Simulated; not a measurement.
# La4Pd2O8, r2SCAN: a self-consistent calculation at fixed positions

Program: an electronic-structure code (development build), plane waves with its own PAW datasets. The cell is a slab in vacuum. It was generated, and needn't be a real material.

## Input

Lengths are in Å, energies in eV and positions fractional. Keys for the starting density, mixing and convergence are left out.

```yaml
crystal:
  lattice:
    - [4.229008, 0.0, 0.0]
    - [2.508214, 6.643246, 0.0]
    - [0.0, 0.0, 21.55548277]
  atoms:
    - { symbol: La, position: [0.445438, 0.131057, 0.46513408] }
    - { symbol: La, position: [0.531614, 0.921057, 0.62911295] }
    - { symbol: La, position: [0.677303, 0.595964, 0.41672539] }
    - { symbol: La, position: [0.854941, 0.36996, 0.58026915] }
    - { symbol: Pd, position: [0.003844, 0.000599, 0.35206536] }
    - { symbol: Pd, position: [0.150707, 0.737583, 0.52884183] }
    - { symbol: O, position: [0.029541, 0.866403, 0.43510501] }
    - { symbol: O, position: [0.188417, 0.64853, 0.6078471] }
    - { symbol: O, position: [0.549782, 0.988987, 0.35116264] }
    - { symbol: O, position: [0.661676, 0.758536, 0.52261645] }
    - { symbol: O, position: [0.299697, 0.412091, 0.39126799] }
    - { symbol: O, position: [0.425213, 0.210339, 0.56488493] }
    - { symbol: O, position: [0.89127, 0.343884, 0.47805943] }
    - { symbol: O, position: [0.94296, 0.128425, 0.64883736] }
kpoints:
  mp_grid: { grid: [5, 3, 1], shift: [0.5, 0.5, 0.0] }
magnetization:
  spin_polarized: false
scf:
  occupations: { method: fermi_dirac }
hamiltonian:
  pseudopotentials: { kind: paw }
  xc: r2scan
basis:
  ecutwfc: 500
efield:
  axis: 3
  dipole_correction: true
```

## Result

- Free energy: -43590.5430 eV per cell, -3113.6102 eV per atom (its zero depends on the PAW datasets)
- Energy extrapolated to zero smearing: -43590.4738 eV per cell
- Valence electrons: 128
- k-points at the start of the run: 8
- Spin: not polarised

Electrons near each atom are the smooth valence density's integral over a sphere (radii in Å: La 1.40, Pd 1.40, O 0.95). The spheres may overlap, only waves up to 11 Å⁻¹ are summed, and the values aren't ionic charges.

| Atom | Electrons |
|---|---|
| La 1 | 8.30 |
| La 2 | 8.13 |
| La 3 | 8.24 |
| La 4 | 8.42 |
| Pd 5 | 17.22 |
| Pd 6 | 17.75 |
| O 7 | 5.64 |
| O 8 | 5.71 |
| O 9 | 5.57 |
| O 10 | 5.68 |
| O 11 | 5.58 |
| O 12 | 5.78 |
| O 13 | 5.81 |
| O 14 | 5.66 |

Long-wave Fourier components of the smooth valence density, as its integral over the cell times exp(-iG·r), in electrons:

| h k l | d, Å | Re | Im |
|---|---|---|---|
| 0 0 1 | 21.555 | -104 | -5.86 |
| 0 0 2 | 10.778 | 48.6 | 4.89 |
| 0 0 3 | 7.185 | 2.27 | 3.31 |
| 0 1 0 | 6.643 | 19.0 | 9.59 |
| 0 1 1 | 6.349 | -9.55 | -19.0 |
| 0 1 -1 | 6.349 | -8.82 | -0.59 |
| 0 1 2 | 5.655 | -9.08 | 20.5 |
| 0 1 -2 | 5.655 | -12.8 | -0.72 |
| 0 0 4 | 5.389 | -22.1 | -12.4 |
| 0 1 3 | 4.878 | 17.8 | -12.8 |
| 0 1 -3 | 4.878 | 26.6 | -5.38 |
| 0 0 5 | 4.311 | 11.5 | 15.3 |
| 0 1 4 | 4.185 | -7.13 | 2.65 |
| 0 1 -4 | 4.185 | -20.7 | 11.8 |

This state isn't known to be the ground state.
